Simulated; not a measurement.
# Sn2Sr2N2, r2SCAN: a self-consistent calculation at fixed positions

Program: an electronic-structure code (development build), plane waves with its own PAW datasets. The cell is a known structure type with other elements put in, then strained and with its atoms displaced. It was generated, and needn't be a real material.

## Input

Lengths are in Å, energies in eV and positions fractional. Keys for the starting density, mixing and convergence are left out.

```yaml
crystal:
  lattice:
    - [1.801065, 3.187566, -0.051118]
    - [-1.676902, 3.115881, 0.046883]
    - [-0.320488, -0.007998, 11.525041]
  atoms:
    - { symbol: Sn, position: [0.046978, 0.983652, 0.998951] }
    - { symbol: Sn, position: [0.03953, 0.95673, 0.501152] }
    - { symbol: Sr, position: [0.374523, 0.322386, 0.252419] }
    - { symbol: Sr, position: [0.716003, 0.635093, 0.750754] }
    - { symbol: "N", position: [0.657015, 0.681196, 0.095276] }
    - { symbol: "N", position: [0.329508, 0.32694, 0.608204] }
kpoints:
  mp_grid: { grid: [6, 6, 2], shift: [0.0, 0.0, 0.0] }
magnetization:
  spin_polarized: false
scf:
  occupations: { method: fermi_dirac, width: 0.015 }
  lower_state_search: "off"
hamiltonian:
  pseudopotentials: { kind: paw }
  xc: r2scan
basis:
  ecutwfc: 500
```

## Result

- Free energy: -19958.0153 eV per cell, -3326.3359 eV per atom (its zero depends on the PAW datasets)
- Energy extrapolated to zero smearing: -19958.0138 eV per cell
- Valence electrons: 58
- k-points at the start of the run: 40
- Spin: not polarised

Electrons near each atom are the smooth valence density's integral over a sphere (radii in Å: Sn 1.40, Sr 1.40, N 1.02). The spheres may overlap, only waves up to 11 Å⁻¹ are summed, and the values aren't ionic charges.

| Atom | Electrons |
|---|---|
| Sn 1 | 12.24 |
| Sn 2 | 12.18 |
| Sr 3 | 8.12 |
| Sr 4 | 8.14 |
| N 5 | 4.73 |
| N 6 | 4.74 |

Long-wave Fourier components of the smooth valence density, as its integral over the cell times exp(-iG·r), in electrons:

| h k l | d, Å | Re | Im |
|---|---|---|---|
| 0 0 1 | 11.511 | 0.13 | 0.50 |
| 0 0 2 | 5.756 | 10.8 | -8.33 |
| 0 0 3 | 3.837 | 1.13 | 0.03 |
| 1 1 0 | 3.150 | 8.29 | -0.80 |
| 1 0 0 | 3.094 | 7.96 | -3.28 |
| 1 1 1 | 3.038 | 4.49 | -7.85 |
| 1 1 -1 | 3.038 | -4.73 | -5.19 |
| 1 0 -1 | 3.026 | 3.87 | 1.96 |
| 0 1 0 | 2.990 | 7.67 | 2.40 |
| 1 0 1 | 2.951 | -4.32 | 6.74 |
| 0 1 1 | 2.929 | -3.37 | 2.50 |
| 0 0 4 | 2.878 | 18.5 | -3.52 |
| 0 1 -1 | 2.861 | 3.84 | 4.59 |
| 1 0 -2 | 2.783 | 17.8 | -8.04 |

This state isn't known to be the ground state.
